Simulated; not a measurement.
# SnNi2Hf, PBE: a self-consistent calculation at fixed positions

Program: an electronic-structure code (development build), plane waves with its own PAW datasets. The cell is a known structure type with other elements put in, then strained and with its atoms displaced. It was generated, and needn't be a real material.

## Input

Lengths are in Å, energies in eV and positions fractional. Keys for the starting density, mixing and convergence are left out.

```yaml
crystal:
  lattice:
    - [0.095176, 3.097069, 3.06719]
    - [3.30933, -0.049723, 3.212089]
    - [3.222908, 3.155545, 0.036699]
  atoms:
    - { symbol: Sn, position: [0.016303, 0.998149, 0.020075] }
    - { symbol: Ni, position: [0.255357, 0.248916, 0.250114] }
    - { symbol: Ni, position: [0.77498, 0.719824, 0.739909] }
    - { symbol: Hf, position: [0.497477, 0.467281, 0.538125] }
kpoints:
  mp_grid: { grid: [5, 5, 5], shift: [0.0, 0.0, 0.5] }
magnetization:
  spin_polarized: false
scf:
  occupations: { method: fermi_dirac }
  lower_state_search: "off"
hamiltonian:
  pseudopotentials: { kind: paw }
  xc: pbe
basis:
  ecutwfc: 420
```

## Result

- Free energy: -33426.7212 eV per cell, -8356.6803 eV per atom (its zero depends on the PAW datasets)
- Energy extrapolated to zero smearing: -33426.6892 eV per cell
- Valence electrons: 76
- k-points at the start of the run: 63
- Spin: not polarised

Electrons near each atom are the smooth valence density's integral over a sphere (radii in Å: Sn 1.40, Ni 1.38, Hf 1.40). The spheres may overlap, only waves up to 11 Å⁻¹ are summed, and the values aren't ionic charges.

| Atom | Electrons |
|---|---|
| Sn 1 | 12.46 |
| Ni 2 | 17.79 |
| Ni 3 | 17.80 |
| Hf 4 | 24.06 |

Long-wave Fourier components of the smooth valence density, as the integral over the cell of the density times exp(-iG·r), in electrons:

| h k l | d, Å | Re | Im |
|---|---|---|---|
| 0 1 0 | 3.760 | -12.4 | -4.20 |
| 1 1 1 | 3.680 | -8.39 | -1.64 |
| 0 0 1 | 3.627 | -10.4 | 3.40 |
| 1 0 0 | 3.536 | -8.09 | -1.44 |
| 0 1 1 | 3.215 | -1.02 | -5.26 |
| 1 0 1 | 3.150 | -2.14 | -4.15 |
| 1 1 0 | 3.116 | -2.07 | 3.10 |
| 1 2 1 | 2.304 | 42.8 | 4.41 |
| 0 1 -1 | 2.255 | 41.3 | 8.28 |
| 1 1 2 | 2.255 | 41.8 | -4.02 |
| 1 -1 0 | 2.245 | 41.7 | -7.63 |
| 2 1 1 | 2.178 | 41.1 | -3.22 |
| 1 0 -1 | 2.176 | 40.7 | 0.65 |
| 0 2 1 | 1.965 | -2.36 | -1.54 |

This state isn't known to be the ground state. Spin polarisation was switched off, and a magnetic state may lie much lower.
